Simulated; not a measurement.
# Ir5Th, PBE +U: a self-consistent calculation at fixed positions

Program: an electronic-structure code (development build), plane waves with its own PAW datasets. The cell matches entry 1523665 of the Crystallography Open Database, at 1.048 times its volume per atom.

## Input

Lengths are in Å, energies in eV and positions fractional. Keys for the starting density, mixing and convergence are left out.

```yaml
crystal:
  lattice:
    - [5.399445, 0.0, 0.0]
    - [-2.699723, 4.676062, 0.0]
    - [0.0, 0.0, 4.356128]
  atoms:
    - { symbol: Ir, position: [0.3333, 0.6667, 0.0], spin: 1, spin_axis: [0.84798, -0.26495, 0.45906] }
    - { symbol: Ir, position: [0.6666, 0.3333, 0.0], spin: 1, spin_axis: [-0.08831, -0.20427, 0.97492] }
    - { symbol: Ir, position: [0.5, 0.0, 0.5], spin: 1, spin_axis: [0.07118, 0.60514, -0.79293] }
    - { symbol: Ir, position: [0.5, 0.5, 0.5], spin: 1, spin_axis: [-0.71439, 0.47775, 0.51129] }
    - { symbol: Ir, position: [0.0, 0.5, 0.5], spin: 1, spin_axis: [0.20118, 0.90091, -0.38457] }
    - { symbol: Th, position: [0.0, 0.0, 0.0] }
kpoints:
  mp_grid: { grid: [4, 4, 4], shift: [0.0, 0.0, 0.5] }
magnetization:
  noncollinear: true
  spin_orbit: false
scf:
  occupations: { method: fermi_dirac, width: 0.0912 }
hamiltonian:
  pseudopotentials: { kind: paw }
  xc: pbe
  hubbard:
    sites: [{ species: Ir, l: d, u_eff: 2.85 }]
    projectors: all-electron-ortho-atomic
basis:
  ecutwfc: 420
```

## Result

- Free energy: -72901.2041 eV per cell, -12150.2007 eV per atom (its zero depends on the PAW datasets)
- Energy extrapolated to zero smearing: -72901.1204 eV per cell
- Valence electrons: 97
- k-points at the start of the run: 64
- Spin: spinor wavefunctions, with every site's spin moment under 0.01 μB

Electrons near each atom are the smooth valence density's integral over a sphere (radii in Å: Ir 1.40, Th 1.40). The spheres may overlap, only waves up to 11 Å⁻¹ are summed, and the values aren't ionic charges.

| Atom | Electrons |
|---|---|
| Ir 1 | 16.14 |
| Ir 2 | 16.14 |
| Ir 3 | 16.12 |
| Ir 4 | 16.12 |
| Ir 5 | 16.12 |
| Th 6 | 8.45 |

Eigenvalues of the Hubbard occupation matrices (spin and orbital together):

- Ir 1 5d: 0.73 0.73 0.73 0.73 0.83 0.83 0.86 0.86 0.86 0.86
- Ir 2 5d: 0.73 0.73 0.73 0.73 0.83 0.83 0.86 0.86 0.86 0.86
- Ir 3 5d: 0.72 0.72 0.73 0.73 0.77 0.77 0.86 0.86 0.89 0.89
- Ir 4 5d: 0.72 0.72 0.73 0.73 0.77 0.77 0.86 0.86 0.89 0.89
- Ir 5 5d: 0.72 0.72 0.73 0.73 0.77 0.77 0.86 0.86 0.89 0.89

Long-wave Fourier components of the smooth valence density, as its integral over the cell times exp(-iG·r), in electrons:

| h k l | d, Å | Re | Im |
|---|---|---|---|
| 0 1 0 | 4.676 | -19.8 | 0.00 |
| 1 -1 0 | 4.676 | -19.8 | 0.00 |
| 1 0 0 | 4.676 | -19.8 | 0.00 |
| 0 0 1 | 4.356 | -6.19 | 0.00 |
| 0 1 1 | 3.187 | 4.21 | 0.00 |
| 0 1 -1 | 3.187 | 4.21 | 0.00 |
| 1 -1 1 | 3.187 | 4.20 | 0.00 |
| 1 -1 -1 | 3.187 | 4.20 | 0.00 |
| 1 0 1 | 3.187 | 4.20 | 0.00 |
| 1 0 -1 | 3.187 | 4.20 | 0.00 |
| 1 -2 0 | 2.700 | 11.6 | 0.01 |
| 1 1 0 | 2.700 | 11.6 | 0.01 |
| 2 -1 0 | 2.700 | 11.6 | 0.01 |
| 0 2 0 | 2.338 | 16.5 | 0.00 |

This state isn't known to be the ground state.
